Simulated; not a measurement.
# Ba2Ti2O6, r2SCAN: a self-consistent calculation at fixed positions

Program: an electronic-structure code (development build), plane waves with its own PAW datasets. The cell matches entry 1507756 of the Crystallography Open Database, at 1.031 times its volume per atom.

## Input

Lengths are in Å, energies in eV and positions fractional. Keys for the starting density, mixing and convergence are left out.

```yaml
crystal:
  lattice:
    - [4.04125072, 0.0, 0.0]
    - [0.0, 4.04125072, 0.0]
    - [0.0, 0.0, 8.11705501]
  atoms:
    - { symbol: Ba, position: [0.0, 0.0, 0.0] }
    - { symbol: Ba, position: [0.0, 0.0, 0.5] }
    - { symbol: Ti, position: [0.5, 0.5, 0.241] }
    - { symbol: Ti, position: [0.5, 0.5, 0.741] }
    - { symbol: O, position: [0.5, 0.5, 0.008] }
    - { symbol: O, position: [0.5, 0.5, 0.508] }
    - { symbol: O, position: [0.5, 0.0, 0.2575] }
    - { symbol: O, position: [0.5, 0.0, 0.7575] }
    - { symbol: O, position: [0.0, 0.5, 0.2575] }
    - { symbol: O, position: [0.0, 0.5, 0.7575] }
kpoints:
  mp_grid: { grid: [5, 5, 3], shift: [0.0, 0.0, 0.5] }
magnetization:
  spin_polarized: true
scf:
  occupations: { method: fermi_dirac }
hamiltonian:
  pseudopotentials: { kind: paw }
  xc: r2scan
basis:
  ecutwfc: 500
```

## Result

- Free energy: -20367.5341 eV per cell, -2036.7534 eV per atom (its zero depends on the PAW datasets)
- Energy extrapolated to zero smearing: -20367.5341 eV per cell
- Valence electrons: 80
- k-points at the start of the run: 12
- Spin: collinear, with every site's spin moment under 0.01 μB

Electrons near each atom are the smooth valence density's integral over a sphere (radii in Å: Ba 1.40, Ti 1.40, O 0.95). The spheres may overlap, only waves up to 11 Å⁻¹ are summed, and the values aren't ionic charges.

| Atom | Electrons |
|---|---|
| Ba 1 | 7.41 |
| Ba 2 | 7.41 |
| Ti 3 | 11.53 |
| Ti 4 | 11.53 |
| O 5 | 5.73 |
| O 6 | 5.73 |
| O 7 | 5.72 |
| O 8 | 5.72 |
| O 9 | 5.72 |
| O 10 | 5.72 |

Long-wave Fourier components of the smooth valence density, as its integral over the cell times exp(-iG·r), in electrons:

| h k l | d, Å | Re | Im |
|---|---|---|---|
| 0 0 2 | 4.059 | -16.9 | -1.07 |
| 0 1 0 | 4.041 | -17.0 | 0.00 |
| 1 0 0 | 4.041 | -17.0 | 0.00 |
| 0 1 2 | 2.864 | 11.1 | 2.49 |
| 0 1 -2 | 2.864 | 11.1 | -2.49 |
| 1 0 2 | 2.864 | 11.1 | 2.49 |
| 1 0 -2 | 2.864 | 11.1 | -2.49 |
| 1 1 0 | 2.858 | 11.1 | 0.00 |
| 1 -1 0 | 2.858 | 11.1 | 0.00 |
| 1 1 2 | 2.337 | 14.4 | -3.47 |
| 1 1 -2 | 2.337 | 14.4 | 3.47 |
| 1 -1 2 | 2.337 | 14.4 | -3.47 |
| 1 -1 -2 | 2.337 | 14.4 | 3.47 |
| 0 0 4 | 2.029 | 29.7 | -1.46 |

This state isn't known to be the ground state.
